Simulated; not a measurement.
# Al4Cd2S8, r2SCAN: a self-consistent calculation at fixed positions

Program: an electronic-structure code (development build), plane waves with its own PAW datasets. The cell is a known structure type with other elements put in, then strained and with its atoms displaced. It was generated, and needn't be a real material.

## Input

Lengths are in Å, energies in eV and positions fractional. Keys for the starting density, mixing and convergence are left out.

```yaml
crystal:
  lattice:
    - [-0.123328, 5.154675, 5.247181]
    - [4.897706, 0.006768, 5.117085]
    - [4.887989, 5.014862, 0.016485]
  atoms:
    - { symbol: Al, position: [0.005653, 0.996992, 0.997334] }
    - { symbol: Al, position: [0.491645, 0.993891, 0.009668] }
    - { symbol: Al, position: [0.00219, 0.988581, 0.500377] }
    - { symbol: Al, position: [0.997523, 0.495511, 0.002054] }
    - { symbol: Cd, position: [0.379103, 0.375471, 0.371265] }
    - { symbol: Cd, position: [0.626429, 0.627642, 0.62207] }
    - { symbol: S, position: [0.233506, 0.235056, 0.234389] }
    - { symbol: S, position: [0.209221, 0.766015, 0.759142] }
    - { symbol: S, position: [0.242688, 0.24725, 0.775776] }
    - { symbol: S, position: [0.76477, 0.212533, 0.762318] }
    - { symbol: S, position: [0.789725, 0.236127, 0.228271] }
    - { symbol: S, position: [0.762696, 0.774084, 0.764925] }
    - { symbol: S, position: [0.238246, 0.797447, 0.233069] }
    - { symbol: S, position: [0.762421, 0.771318, 0.205464] }
kpoints:
  mp_grid: { grid: [3, 3, 3], shift: [0.0, 0.5, 0.5] }
magnetization:
  spin_polarized: false
scf:
  occupations: { method: fermi_dirac, width: 0.013 }
  lower_state_search: "off"
hamiltonian:
  pseudopotentials: { kind: paw }
  xc: r2scan
basis:
  ecutwfc: 500
```

## Result

- Free energy: -25959.8728 eV per cell, -1854.2766 eV per atom (its zero depends on the PAW datasets)
- Energy extrapolated to zero smearing: -25959.8728 eV per cell
- Valence electrons: 100
- k-points at the start of the run: 14
- Spin: not polarised

Electrons near each atom are the smooth valence density's integral over a sphere (radii in Å: Al 1.40, Cd 1.40, S 1.32). The spheres may overlap, only waves up to 11 Å⁻¹ are summed, and the values aren't ionic charges.

| Atom | Electrons |
|---|---|
| Al 1 | 2.35 |
| Al 2 | 2.37 |
| Al 3 | 2.39 |
| Al 4 | 2.32 |
| Cd 5 | 18.94 |
| Cd 6 | 18.90 |
| S 7 | 5.57 |
| S 8 | 5.55 |
| S 9 | 5.57 |
| S 10 | 5.53 |
| S 11 | 5.55 |
| S 12 | 5.58 |
| S 13 | 5.62 |
| S 14 | 5.57 |

Long-wave Fourier components of the smooth valence density, as its integral over the cell times exp(-iG·r), in electrons:

| h k l | d, Å | Re | Im |
|---|---|---|---|
| 1 0 0 | 6.003 | -16.7 | 0.31 |
| 1 1 1 | 5.808 | 16.0 | -0.24 |
| 0 1 0 | 5.804 | -15.7 | 0.18 |
| 0 0 1 | 5.787 | -16.3 | -0.37 |
| 1 1 0 | 5.171 | 0.11 | 0.26 |
| 1 0 1 | 5.079 | 0.26 | 0.61 |
| 0 1 1 | 4.952 | -0.15 | -0.33 |
| 2 1 1 | 3.675 | -31.0 | 1.42 |
| 1 0 -1 | 3.616 | 30.6 | -0.63 |
| 1 -1 0 | 3.593 | 30.6 | 0.02 |
| 0 1 -1 | 3.574 | 30.5 | -0.40 |
| 1 2 1 | 3.538 | -30.6 | 0.05 |
| 1 1 2 | 3.500 | -30.3 | -0.59 |
| 2 1 0 | 3.153 | 19.4 | -0.70 |

This state isn't known to be the ground state.
